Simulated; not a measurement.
# Cd2Si2Y, r2SCAN: a self-consistent calculation at fixed positions

Program: an electronic-structure code (development build), plane waves with its own PAW datasets. The cell is a known structure type with other elements put in, then strained and with its atoms displaced. It was generated, and needn't be a real material.

## Input

Lengths are in Å, energies in eV and positions fractional. Keys for the starting density, mixing and convergence are left out.

```yaml
crystal:
  lattice:
    - [-0.079575, 4.422485, 0.018728]
    - [4.411482, -0.079575, 0.030474]
    - [2.129449, 2.149022, -5.436156]
  atoms:
    - { symbol: Cd, position: [0.695432, 0.279349, 0.496165] }
    - { symbol: Cd, position: [0.355117, 0.775187, 0.428174] }
    - { symbol: Si, position: [0.414166, 0.41037, 0.190045] }
    - { symbol: Si, position: [0.638067, 0.631669, 0.74127] }
    - { symbol: "Y", position: [0.964203, 0.025779, 0.958119] }
kpoints:
  mp_grid: { grid: [5, 5, 4], shift: [0.5, 0.0, 0.5] }
magnetization:
  spin_polarized: false
scf:
  occupations: { method: gaussian, width: 0.1345 }
  lower_state_search: "off"
hamiltonian:
  pseudopotentials: { kind: paw }
  xc: r2scan
basis:
  ecutwfc: 500
```

## Result

- Free energy: -21674.0307 eV per cell, -4334.8061 eV per atom (its zero depends on the PAW datasets)
- Energy extrapolated to zero smearing: -21674.0217 eV per cell
- Valence electrons: 59
- k-points at the start of the run: 50
- Spin: not polarised

Electrons near each atom are the smooth valence density's integral over a sphere (radii in Å: Cd 1.40, Si 1.40, Y 1.40). The spheres may overlap, only waves up to 11 Å⁻¹ are summed, and the values aren't ionic charges.

| Atom | Electrons |
|---|---|
| Cd 1 | 19.00 |
| Cd 2 | 19.01 |
| Si 3 | 3.41 |
| Si 4 | 3.40 |
| Y 5 | 8.75 |

Long-wave Fourier components of the smooth valence density, as its integral over the cell times exp(-iG·r), in electrons:

| h k l | d, Å | Re | Im |
|---|---|---|---|
| 0 0 1 | 5.460 | -24.2 | -5.68 |
| 1 0 0 | 4.110 | -11.4 | 4.56 |
| 0 1 0 | 4.108 | 3.31 | -0.63 |
| 1 0 1 | 4.085 | 12.0 | 3.86 |
| 0 1 1 | 4.069 | 10.9 | 0.91 |
| 1 -1 0 | 3.179 | -16.7 | 1.75 |
| 1 1 1 | 3.067 | -19.0 | 3.99 |
| 0 1 -1 | 2.826 | 0.52 | -0.24 |
| 1 0 -1 | 2.822 | 21.3 | -7.06 |
| 1 0 2 | 2.798 | 2.52 | 2.90 |
| 0 1 2 | 2.788 | -5.14 | -1.33 |
| 1 -1 1 | 2.752 | 27.4 | 8.87 |
| 1 -1 -1 | 2.743 | 23.1 | -3.67 |
| 0 0 2 | 2.730 | 22.8 | 12.1 |

This state isn't known to be the ground state.
